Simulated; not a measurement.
# N2Ti2I2Zn2P2Ca, PBE +U: a self-consistent calculation at fixed positions

Program: an electronic-structure code (development build), plane waves with its own PAW datasets. The cell is a stack of two films. It was generated, and needn't be a real material.

## Input

Lengths are in Å, energies in eV and positions fractional. Keys for the starting density, mixing and convergence are left out.

```yaml
crystal:
  lattice:
    - [7.941374, -0.066531, 0.066302]
    - [0.031822, -3.786802, 0.026758]
    - [0.065317, -0.055113, 7.804373]
  atoms:
    - { symbol: "N", position: [0.453873, 0.251251, 0.446451] }
    - { symbol: "N", position: [0.513268, 0.737682, 0.143049] }
    - { symbol: Ti, position: [0.581881, 0.714179, 0.402217] }
    - { symbol: Ti, position: [0.407889, 0.281871, 0.134626] }
    - { symbol: I, position: [0.818051, 0.290476, 0.381526] }
    - { symbol: I, position: [0.17217, 0.780333, 0.130656] }
    - { symbol: Zn, position: [0.29226, 0.588471, 0.652435] }
    - { symbol: Zn, position: [0.02167, 0.032655, 0.780892] }
    - { symbol: P, position: [0.941573, 0.544317, 0.654502] }
    - { symbol: P, position: [0.367885, 0.001019, 0.788313] }
    - { symbol: Ca, position: [0.669041, 0.533557, 0.889888] }
  symmetry: { detect: false, time_reversal: true }
kpoints:
  mp_grid: { grid: [3, 5, 3], shift: [0.5, 0.0, 0.5] }
magnetization:
  spin_polarized: true
scf:
  occupations: { method: fermi_dirac, width: 0.0214 }
  lower_state_search: "off"
hamiltonian:
  pseudopotentials: { kind: paw }
  xc: pbe
  hubbard:
    projectors: all-electron-ortho-atomic
    sites: [{ species: Ti, l: d, u_eff: 4.9 }]
basis:
  ecutwfc: 420
```

## Result

- Free energy: -30752.2327 eV per cell, -2795.6575 eV per atom (its zero depends on the PAW datasets)
- Energy extrapolated to zero smearing: -30752.2294 eV per cell
- Valence electrons: 112
- k-points at the start of the run: 23
- Spin: collinear
- Total spin moment of the cell: about 1.1 μB

Electrons near each atom are the smooth valence density's integral over a sphere (radii in Å: N 1.02, Ti 1.40, I 1.40, Zn 1.40, P 1.39, Ca 1.40). The spheres may overlap, only waves up to 11 Å⁻¹ are summed, and the values aren't ionic charges. The spin moments are the program's own, from other spheres that don't overlap.

| Atom | Electrons | Spin moment, μB |
|---|---|---|
| N 1 | 4.66 | -0.22 |
| N 2 | 4.91 | -0.12 |
| Ti 3 | 11.08 | 0.66 |
| Ti 4 | 11.08 | 0.66 |
| I 5 | 15.28 | -0.04 |
| I 6 | 15.22 | -0.05 |
| Zn 7 | 11.50 | 0.00 |
| Zn 8 | 11.45 | -0.01 |
| P 9 | 4.70 | -0.04 |
| P 10 | 4.70 | -0.07 |
| Ca 11 | 8.45 | 0.01 |

Long-wave Fourier components of the smooth valence density, as its integral over the cell times exp(-iG·r), in electrons:

| h k l | d, Å | Re | Im |
|---|---|---|---|
| 1 0 0 | 7.940 | -9.26 | -7.51 |
| 0 0 1 | 7.803 | -2.96 | -8.06 |
| 1 0 1 | 5.612 | 6.16 | -1.49 |
| 1 0 -1 | 5.520 | -3.97 | -28.1 |
| 2 0 0 | 3.970 | -0.12 | 2.36 |
| 0 0 2 | 3.901 | -10.2 | -1.92 |
| 0 1 0 | 3.786 | -9.88 | 5.40 |
| 2 0 1 | 3.562 | 0.73 | -10.1 |
| 1 0 2 | 3.525 | -50.3 | 9.47 |
| 2 0 -1 | 3.515 | 3.12 | -14.6 |
| 1 0 -2 | 3.479 | 27.7 | 7.96 |
| 1 1 0 | 3.440 | 26.1 | -9.01 |
| 0 1 1 | 3.425 | 4.56 | 9.47 |
| 1 -1 0 | 3.396 | 0.08 | -3.33 |

This state isn't known to be the ground state.
